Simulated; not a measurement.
# Ge6ZrCo6, PBE: a self-consistent calculation at fixed positions

Program: an electronic-structure code (development build), plane waves with its own PAW datasets. The cell matches entry 1535621 of the Crystallography Open Database, at 1.031 times its volume per atom.

## Input

Lengths are in Å, energies in eV and positions fractional. Keys for the starting density, mixing and convergence are left out.

```yaml
crystal:
  lattice:
    - [2.556555, 4.428079, 0.0]
    - [-2.556555, 4.428079, 0.0]
    - [0.0, 0.0, 7.888395]
  atoms:
    - { symbol: Ge, position: [0.3333, 0.3334, 0.0] }
    - { symbol: Ge, position: [0.6666, 0.6667, 0.0] }
    - { symbol: Ge, position: [0.0, 0.0, 0.3418] }
    - { symbol: Ge, position: [0.0, 0.0, 0.6582] }
    - { symbol: Zr, position: [0.0, 0.0, 0.0] }
    - { symbol: Co, position: [0.5, 0.5, 0.2491] }
    - { symbol: Co, position: [0.5, 0.0, 0.2491] }
    - { symbol: Co, position: [0.0, 0.5, 0.2491] }
    - { symbol: Co, position: [0.0, 0.5, 0.7509] }
    - { symbol: Co, position: [0.5, 0.0, 0.7509] }
    - { symbol: Co, position: [0.5, 0.5, 0.7509] }
    - { symbol: Ge, position: [0.3333, 0.3334, 0.5] }
    - { symbol: Ge, position: [0.6666, 0.6667, 0.5] }
kpoints:
  mp_grid: { grid: [4, 4, 3], shift: [0.0, 0.0, 0.0] }
magnetization:
  spin_polarized: false
scf:
  occupations: { method: fermi_dirac }
  lower_state_search: "off"
hamiltonian:
  pseudopotentials: { kind: paw }
  xc: pbe
basis:
  ecutwfc: 420
```

## Result

- Free energy: -60714.8711 eV per cell, -4670.3747 eV per atom (its zero depends on the PAW datasets)
- Energy extrapolated to zero smearing: -60714.7180 eV per cell
- Valence electrons: 198
- k-points at the start of the run: 14
- Spin: not polarised

Electrons near each atom are the smooth valence density's integral over a sphere (radii in Å: Ge 1.40, Zr 1.40, Co 1.39). The spheres may overlap, only waves up to 11 Å⁻¹ are summed, and the values aren't ionic charges.

| Atom | Electrons |
|---|---|
| Ge 1 | 13.40 |
| Ge 2 | 13.40 |
| Ge 3 | 13.12 |
| Ge 4 | 13.12 |
| Zr 5 | 10.07 |
| Co 6 | 17.06 |
| Co 7 | 17.05 |
| Co 8 | 17.05 |
| Co 9 | 17.05 |
| Co 10 | 17.05 |
| Co 11 | 17.06 |
| Ge 12 | 13.25 |
| Ge 13 | 13.25 |

Long-wave Fourier components of the smooth valence density, as its integral over the cell times exp(-iG·r), in electrons:

| h k l | d, Å | Re | Im |
|---|---|---|---|
| 0 0 1 | 7.888 | -3.08 | 0.00 |
| 0 1 0 | 4.428 | -21.0 | 0.01 |
| 1 0 0 | 4.428 | -21.0 | -0.01 |
| 1 1 0 | 4.428 | -21.0 | 0.00 |
| 0 0 2 | 3.944 | -42.2 | 0.00 |
| 0 1 1 | 3.861 | -4.53 | 0.00 |
| 0 1 -1 | 3.861 | -4.53 | 0.00 |
| 1 0 1 | 3.861 | -4.53 | 0.00 |
| 1 0 -1 | 3.861 | -4.53 | 0.00 |
| 1 1 1 | 3.861 | -4.53 | 0.00 |
| 1 1 -1 | 3.861 | -4.53 | 0.00 |
| 0 1 2 | 2.945 | 3.89 | 0.01 |
| 0 1 -2 | 2.945 | 3.89 | 0.01 |
| 1 0 2 | 2.945 | 3.89 | -0.01 |

This state isn't known to be the ground state.
